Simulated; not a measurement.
# Os4Si2O9Rh, r2SCAN: a self-consistent calculation at fixed positions

Program: an electronic-structure code (development build), plane waves with its own PAW datasets. The cell is a crystal's, with a point defect. It was generated, and needn't be a real material.

## Input

Lengths are in Å, energies in eV and positions fractional. Keys for the starting density, mixing and convergence are left out.

```yaml
crystal:
  lattice:
    - [-0.085029, 0.014112, 5.201235]
    - [3.951855, -5.423738, 2.516564]
    - [4.244253, 5.583051, -2.654807]
  atoms:
    - { symbol: Os, position: [0.879892, 0.364762, 0.043027] }
    - { symbol: Os, position: [0.199423, 0.621993, 0.949596] }
    - { symbol: Os, position: [0.878787, 0.943865, 0.641414] }
    - { symbol: Os, position: [0.192314, 0.055069, 0.364936] }
    - { symbol: Si, position: [0.389661, 0.135064, 0.848203] }
    - { symbol: Si, position: [0.681425, 0.862129, 0.158651] }
    - { symbol: O, position: [0.192629, 0.383623, 0.964674] }
    - { symbol: O, position: [0.598524, 0.639058, 0.031619] }
    - { symbol: O, position: [0.20508, 0.036218, 0.633392] }
    - { symbol: O, position: [0.612281, 0.959608, 0.3772] }
    - { symbol: O, position: [0.674447, 0.167089, 0.840125] }
    - { symbol: O, position: [0.009328, 0.844317, 0.156771] }
    - { symbol: O, position: [0.997936, 0.317758, 0.31659] }
    - { symbol: O, position: [0.003348, 0.688632, 0.68608] }
    - { symbol: O, position: [0.428284, 0.009903, 0.008526] }
    - { symbol: Rh, position: [0.526046, 0.497843, 0.499715] }
kpoints:
  mp_grid: { grid: [4, 3, 3], shift: [0.0, 0.0, 0.5] }
magnetization:
  spin_polarized: false
scf:
  occupations: { method: fermi_dirac }
  lower_state_search: "off"
hamiltonian:
  pseudopotentials: { kind: paw }
  xc: r2scan
basis:
  ecutwfc: 500
```

## Result

- Free energy: -58380.0036 eV per cell, -3648.7502 eV per atom (its zero depends on the PAW datasets)
- Energy extrapolated to zero smearing: -58379.7756 eV per cell
- Valence electrons: 143
- k-points at the start of the run: 19
- Spin: not polarised

Electrons near each atom are the smooth valence density's integral over a sphere (radii in Å: Os 1.40, Si 1.40, O 0.95, Rh 1.40). The spheres may overlap, only waves up to 11 Å⁻¹ are summed, and the values aren't ionic charges.

| Atom | Electrons |
|---|---|
| Os 1 | 15.10 |
| Os 2 | 15.43 |
| Os 3 | 15.21 |
| Os 4 | 15.13 |
| Si 5 | 6.76 |
| Si 6 | 6.51 |
| O 7 | 5.99 |
| O 8 | 5.93 |
| O 9 | 5.93 |
| O 10 | 5.91 |
| O 11 | 5.98 |
| O 12 | 5.92 |
| O 13 | 5.61 |
| O 14 | 5.68 |
| O 15 | 5.89 |
| Rh 16 | 15.72 |

Long-wave Fourier components of the smooth valence density, as its integral over the cell times exp(-iG·r), in electrons:

| h k l | d, Å | Re | Im |
|---|---|---|---|
| 0 0 1 | 6.696 | 7.07 | 1.05 |
| 0 1 0 | 6.454 | 5.58 | -0.67 |
| 0 1 -1 | 5.507 | -14.0 | 0.06 |
| 1 0 0 | 4.713 | 13.5 | -4.96 |
| 1 1 -1 | 4.690 | 14.6 | -4.08 |
| 1 0 -1 | 4.457 | 10.9 | -4.37 |
| 1 1 0 | 4.324 | 9.17 | -2.81 |
| 0 1 1 | 4.094 | -25.3 | -1.04 |
| 1 1 -2 | 3.491 | 2.81 | -2.63 |
| 1 0 1 | 3.444 | 4.14 | -2.32 |
| 1 -1 0 | 3.439 | 4.61 | -1.12 |
| 0 1 -2 | 3.399 | -42.9 | 1.10 |
| 1 2 -1 | 3.360 | 6.06 | -1.96 |
| 0 0 2 | 3.348 | 26.7 | 0.71 |

This state isn't known to be the ground state.
